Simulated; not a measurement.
# Pr4Ni4, PBE +U: a self-consistent calculation at fixed positions

Program: an electronic-structure code (development build), plane waves with its own PAW datasets. The cell is a known structure type with other elements put in, at an estimated volume. It was generated, and needn't be a real material.

## Input

Lengths are in Å, energies in eV and positions fractional. Keys for the starting density, mixing and convergence are left out.

```yaml
crystal:
  lattice:
    - [3.53910548, 0.0, 6.70357659]
    - [0.0, 3.53910548, 0.0]
    - [3.53910548, 0.0, -6.70357659]
  atoms:
    - { symbol: Pr, position: [0.325, 0.5, 0.675] }
    - { symbol: Pr, position: [0.825, 0.5, 0.175] }
    - { symbol: Pr, position: [0.425, 0.0, 0.075] }
    - { symbol: Pr, position: [0.925, 0.0, 0.575] }
    - { symbol: Ni, position: [0.05, 0.5, 0.95] }
    - { symbol: Ni, position: [0.55, 0.5, 0.45] }
    - { symbol: Ni, position: [0.2, 0.0, 0.3] }
    - { symbol: Ni, position: [0.7, 0.0, 0.8] }
kpoints:
  mp_grid: { grid: [3, 5, 3], shift: [0.0, 0.5, 0.0] }
magnetization:
  spin_polarized: true
scf:
  occupations: { method: fermi_dirac }
hamiltonian:
  pseudopotentials: { kind: paw }
  xc: pbe
  hubbard:
    projectors: all-electron-ortho-atomic
    sites:
      - { species: Ni, l: d, u_eff: 1.42 }
      - { species: Pr, l: f, u_eff: 6.39 }
basis:
  ecutwfc: 420
```

## Result

- Free energy: -51090.2368 eV per cell, -6386.2796 eV per atom (its zero depends on the PAW datasets)
- Energy extrapolated to zero smearing: -51090.0992 eV per cell
- Valence electrons: 124
- k-points at the start of the run: 23 (the crystal's symmetry wasn't imposed)
- Spin: collinear
- Total spin moment of the cell: about 8.9 μB

Electrons near each atom are the smooth valence density's integral over a sphere (radii in Å: Pr 1.40, Ni 1.38). The spheres may overlap, only waves up to 11 Å⁻¹ are summed, and the values aren't ionic charges. The spin moments are the program's own, from other spheres that don't overlap.

| Atom | Electrons | Spin moment, μB |
|---|---|---|
| Pr 1 | 10.57 | 2.08 |
| Pr 2 | 10.57 | 2.08 |
| Pr 3 | 10.57 | 2.08 |
| Pr 4 | 10.57 | 2.08 |
| Ni 5 | 17.31 | -0.05 |
| Ni 6 | 17.31 | -0.05 |
| Ni 7 | 17.31 | -0.05 |
| Ni 8 | 17.31 | -0.05 |

Long-wave Fourier components of the smooth valence density, as its integral over the cell times exp(-iG·r), in electrons:

| h k l | d, Å | Re | Im |
|---|---|---|---|
| 1 0 -1 | 6.704 | 29.7 | 0.00 |
| 2 0 -2 | 3.352 | 9.54 | 0.00 |
| 0 0 2 | 3.130 | 0.00 | 13.7 |
| 1 1 -1 | 3.130 | 0.00 | 13.7 |
| 1 -1 -1 | 3.130 | 0.00 | 13.7 |
| 2 0 0 | 3.130 | 0.00 | -13.8 |
| 1 1 -2 | 2.583 | -0.03 | 0.00 |
| 1 -1 -2 | 2.583 | 0.03 | 0.00 |
| 1 1 1 | 2.502 | -65.7 | 0.00 |
| 1 -1 1 | 2.502 | -65.7 | 0.00 |
| 1 0 -3 | 2.434 | 0.00 | -60.9 |
| 2 1 -2 | 2.434 | 0.00 | 60.9 |
| 2 -1 -2 | 2.434 | 0.00 | 61.0 |
| 3 0 -1 | 2.434 | 0.00 | -60.9 |

This state isn't known to be the ground state. An open f shell has many self-consistent states, and a run often ends in a higher one.
